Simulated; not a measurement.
# Ag4Hg2S4, r2SCAN: a self-consistent calculation at fixed positions

Program: an electronic-structure code (development build), plane waves with its own PAW datasets. The cell is a slab in vacuum. It was generated, and needn't be a real material.

## Input

Lengths are in Å, energies in eV and positions fractional. Keys for the starting density, mixing and convergence are left out.

```yaml
crystal:
  lattice:
    - [3.960262, 0.0, 0.0]
    - [-1.896911, -6.169871, 0.0]
    - [0.0, 0.0, 23.21659369]
  atoms:
    - { symbol: Ag, position: [0.624148, 0.402357, 0.52769512] }
    - { symbol: Ag, position: [0.38467, 0.077695, 0.36088398] }
    - { symbol: Ag, position: [0.341753, 0.574967, 0.43508148] }
    - { symbol: Ag, position: [0.658466, 0.900257, 0.59566566] }
    - { symbol: Hg, position: [0.974467, 0.013751, 0.48674019] }
    - { symbol: Hg, position: [0.010936, 0.472194, 0.65226194] }
    - { symbol: S, position: [0.211101, 0.242787, 0.60800183] }
    - { symbol: S, position: [0.775874, 0.252574, 0.43186571] }
    - { symbol: S, position: [0.782607, 0.785252, 0.34773807] }
    - { symbol: S, position: [0.196189, 0.722478, 0.53053525] }
kpoints:
  mp_grid: { grid: [5, 3, 1], shift: [0.0, 0.5, 0.0] }
magnetization:
  spin_polarized: false
scf:
  occupations: { method: fermi_dirac }
hamiltonian:
  pseudopotentials: { kind: paw }
  xc: r2scan
basis:
  ecutwfc: 500
```

## Result

- Free energy: -61691.6890 eV per cell, -6169.1689 eV per atom (its zero depends on the PAW datasets)
- Energy extrapolated to zero smearing: -61691.5991 eV per cell
- Valence electrons: 140
- k-points at the start of the run: 8
- Spin: not polarised

Electrons near each atom are the smooth valence density's integral over a sphere (radii in Å: Ag 1.40, Hg 1.40, S 1.32). The spheres may overlap, only waves up to 11 Å⁻¹ are summed, and the values aren't ionic charges.

| Atom | Electrons |
|---|---|
| Ag 1 | 18.06 |
| Ag 2 | 17.98 |
| Ag 3 | 17.96 |
| Ag 4 | 17.99 |
| Hg 5 | 18.66 |
| Hg 6 | 18.71 |
| S 7 | 5.55 |
| S 8 | 5.49 |
| S 9 | 5.05 |
| S 10 | 5.38 |

Long-wave Fourier components of the smooth valence density, as its integral over the cell times exp(-iG·r), in electrons:

| h k l | d, Å | Re | Im |
|---|---|---|---|
| 0 0 1 | 23.217 | -114 | 4.02 |
| 0 0 2 | 11.608 | 54.1 | -4.90 |
| 0 0 3 | 7.739 | -0.44 | 2.17 |
| 0 1 0 | 6.170 | 0.28 | -4.70 |
| 0 1 1 | 5.963 | -1.15 | -13.0 |
| 0 1 -1 | 5.963 | -0.30 | 19.9 |
| 0 0 4 | 5.804 | -18.7 | 1.87 |
| 0 1 2 | 5.448 | 2.36 | 14.6 |
| 0 1 -2 | 5.448 | -0.97 | -16.2 |
| 0 1 3 | 4.824 | -0.76 | 3.29 |
| 0 1 -3 | 4.824 | 4.27 | -4.01 |
| 0 0 5 | 4.643 | 5.73 | -4.55 |
| 0 1 4 | 4.228 | -4.78 | -25.5 |
| 0 1 -4 | 4.228 | -6.15 | 21.1 |

This state isn't known to be the ground state.
